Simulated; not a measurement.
# CrLi2O2, a composed functional: a self-consistent calculation at fixed positions

Program: an electronic-structure code (development build), plane waves with its own PAW datasets. The cell is a known structure type with other elements put in, at an estimated volume. It was generated, and needn't be a real material.

## Input

Lengths are in Å, energies in eV and positions fractional. Keys for the starting density, mixing and convergence are left out.

```yaml
crystal:
  lattice:
    - [0.0, 2.772973, 0.0]
    - [3.734882, 0.0, 0.0]
    - [1.867441, 1.386486, -4.503212]
  atoms:
    - { symbol: Cr, position: [0.0, 0.5, 0.0], spin: 3.0 }
    - { symbol: Li, position: [0.293, 0.793, 0.414], spin: 0.0 }
    - { symbol: Li, position: [0.707, 0.207, 0.586], spin: 0.0 }
    - { symbol: O, position: [0.356, 0.356, 0.288], spin: 0.0 }
    - { symbol: O, position: [0.644, 0.644, 0.712], spin: 0.0 }
kpoints:
  mp_grid: { grid: [7, 5, 4], shift: [0, 0, 0] }
magnetization:
  spin_polarized: true
scf:
  occupations: { method: methfessel_paxton, width: 0.1533 }
hamiltonian:
  pseudopotentials: { kind: paw }
  xc:
    exchange: pbe
    correlation: pbe
    exx: [{ coeff: 0.206, omega: 0.693 }, { coeff: 0.048 }]
basis:
  ecutwfc: 420
```

## Result

- Free energy: -4924.8093 eV per cell, -984.9619 eV per atom (its zero depends on the PAW datasets)
- Energy extrapolated to zero smearing: -4924.8095 eV per cell
- Valence electrons: 32
- k-points at the start of the run: 71
- Spin: collinear
- Total spin moment of the cell: about 3.8 μB

Electrons near each atom are the smooth valence density's integral over a sphere (radii in Å: Cr 1.40, Li 1.40, O 0.95). The spheres may overlap, only waves up to 11 Å⁻¹ are summed, and the values aren't ionic charges. The spin moments are the program's own, from other spheres that don't overlap.

| Atom | Electrons | Spin moment, μB |
|---|---|---|
| Cr 1 | 14.35 | 2.67 |
| Li 2 | 4.01 | 0.00 |
| Li 3 | 4.01 | 0.00 |
| O 4 | 5.86 | 0.06 |
| O 5 | 5.86 | 0.06 |

Long-wave Fourier components of the smooth valence density, as its integral over the cell times exp(-iG·r), in electrons:

| h k l | d, Å | Re | Im |
|---|---|---|---|
| 0 0 1 | 4.503 | 4.85 | 0.00 |
| 0 1 0 | 3.450 | -15.2 | 0.00 |
| 0 1 1 | 3.450 | -15.2 | 0.00 |
| 1 0 0 | 2.650 | 2.51 | 0.00 |
| 1 0 1 | 2.650 | 2.51 | 0.00 |
| 0 1 2 | 2.340 | -3.40 | 0.00 |
| 0 1 -1 | 2.340 | -3.40 | 0.00 |
| 0 0 2 | 2.252 | 2.83 | 0.00 |
| 1 -1 0 | 2.226 | -3.67 | 0.00 |
| 1 1 1 | 2.226 | -3.67 | 0.00 |
| 1 0 2 | 2.037 | 14.8 | 0.00 |
| 1 0 -1 | 2.037 | 14.8 | 0.00 |
| 1 -1 1 | 1.996 | -5.56 | 0.00 |
| 1 -1 -1 | 1.996 | -5.56 | 0.00 |

This state isn't known to be the ground state.
